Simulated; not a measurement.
# Al6C6Sc2, a composed functional: a self-consistent calculation at fixed positions

Program: an electronic-structure code (development build), plane waves with its own PAW datasets. The cell is a crystal's, with a point defect. It was generated, and needn't be a real material.

## Input

Lengths are in Å, energies in eV and positions fractional. Keys for the starting density, mixing and convergence are left out.

```yaml
crystal:
  lattice:
    - [3.401905, 0.02572, -0.060126]
    - [-1.678678, 2.938835, 0.00503]
    - [-0.300646, -0.144534, 17.059742]
  atoms:
    - { symbol: Al, position: [0.323296, 0.665378, 0.248183] }
    - { symbol: C, position: [0.697785, 0.372275, 0.7452] }
    - { symbol: C, position: [0.328198, 0.695452, 0.592412] }
    - { symbol: C, position: [0.683376, 0.369035, 0.085494] }
    - { symbol: C, position: [0.345962, 0.663756, 0.90997] }
    - { symbol: C, position: [0.644291, 0.337679, 0.413173] }
    - { symbol: Sc, position: [0.009812, 0.961066, 0.998427] }
    - { symbol: Sc, position: [0.959537, 0.946954, 0.499983] }
    - { symbol: Al, position: [0.349388, 0.683244, 0.125542] }
    - { symbol: Al, position: [0.652963, 0.300393, 0.629826] }
    - { symbol: Al, position: [0.334278, 0.628383, 0.368097] }
    - { symbol: Al, position: [0.629436, 0.298838, 0.87184] }
    - { symbol: C, position: [0.368829, 0.723803, 0.743457] }
    - { symbol: Al, position: [0.682707, 0.333182, 0.251009] }
kpoints:
  mp_grid: { grid: [6, 6, 1], shift: [0.5, 0.0, 0.5] }
magnetization:
  spin_polarized: false
scf:
  occupations: { method: fermi_dirac }
  lower_state_search: "off"
hamiltonian:
  pseudopotentials: { kind: paw }
  xc: { exchange: { slater: 0.24, rpw86: 0.76 }, correlation: pbe }
basis:
  ecutwfc: 420
```

## Result

- Free energy: -8977.8494 eV per cell, -641.2750 eV per atom (its zero depends on the PAW datasets)
- Energy extrapolated to zero smearing: -8977.8003 eV per cell
- Valence electrons: 64
- k-points at the start of the run: 18
- Spin: not polarised

Electrons near each atom are the smooth valence density's integral over a sphere (radii in Å: Al 1.40, C 1.06, Sc 1.40). The spheres may overlap, only waves up to 11 Å⁻¹ are summed, and the values aren't ionic charges.

| Atom | Electrons |
|---|---|
| Al 1 | 3.81 |
| C 2 | 3.59 |
| C 3 | 3.81 |
| C 4 | 3.81 |
| C 5 | 3.82 |
| C 6 | 3.80 |
| Sc 7 | 9.73 |
| Sc 8 | 9.68 |
| Al 9 | 2.87 |
| Al 10 | 2.86 |
| Al 11 | 2.93 |
| Al 12 | 2.61 |
| C 13 | 3.24 |
| Al 14 | 3.18 |

Long-wave Fourier components of the smooth valence density, as its integral over the cell times exp(-iG·r), in electrons:

| h k l | d, Å | Re | Im |
|---|---|---|---|
| 0 0 1 | 17.050 | -0.11 | 2.43 |
| 0 0 2 | 8.525 | 13.9 | -0.37 |
| 0 0 3 | 5.683 | 1.14 | -2.53 |
| 0 0 4 | 4.263 | 11.9 | 1.12 |
| 0 0 5 | 3.410 | -0.94 | 2.75 |
| 1 0 0 | 2.965 | 3.32 | 1.60 |
| 0 1 0 | 2.951 | 3.52 | 4.65 |
| 1 0 -1 | 2.941 | -2.11 | 0.17 |
| 1 -1 0 | 2.928 | 3.80 | -3.01 |
| 0 1 -1 | 2.916 | 3.08 | 0.35 |
| 1 0 1 | 2.902 | 2.95 | -3.39 |
| 0 1 1 | 2.900 | -3.89 | -1.13 |
| 1 -1 -1 | 2.896 | 2.95 | 1.30 |
| 1 -1 1 | 2.875 | -2.59 | -3.27 |

This state isn't known to be the ground state.
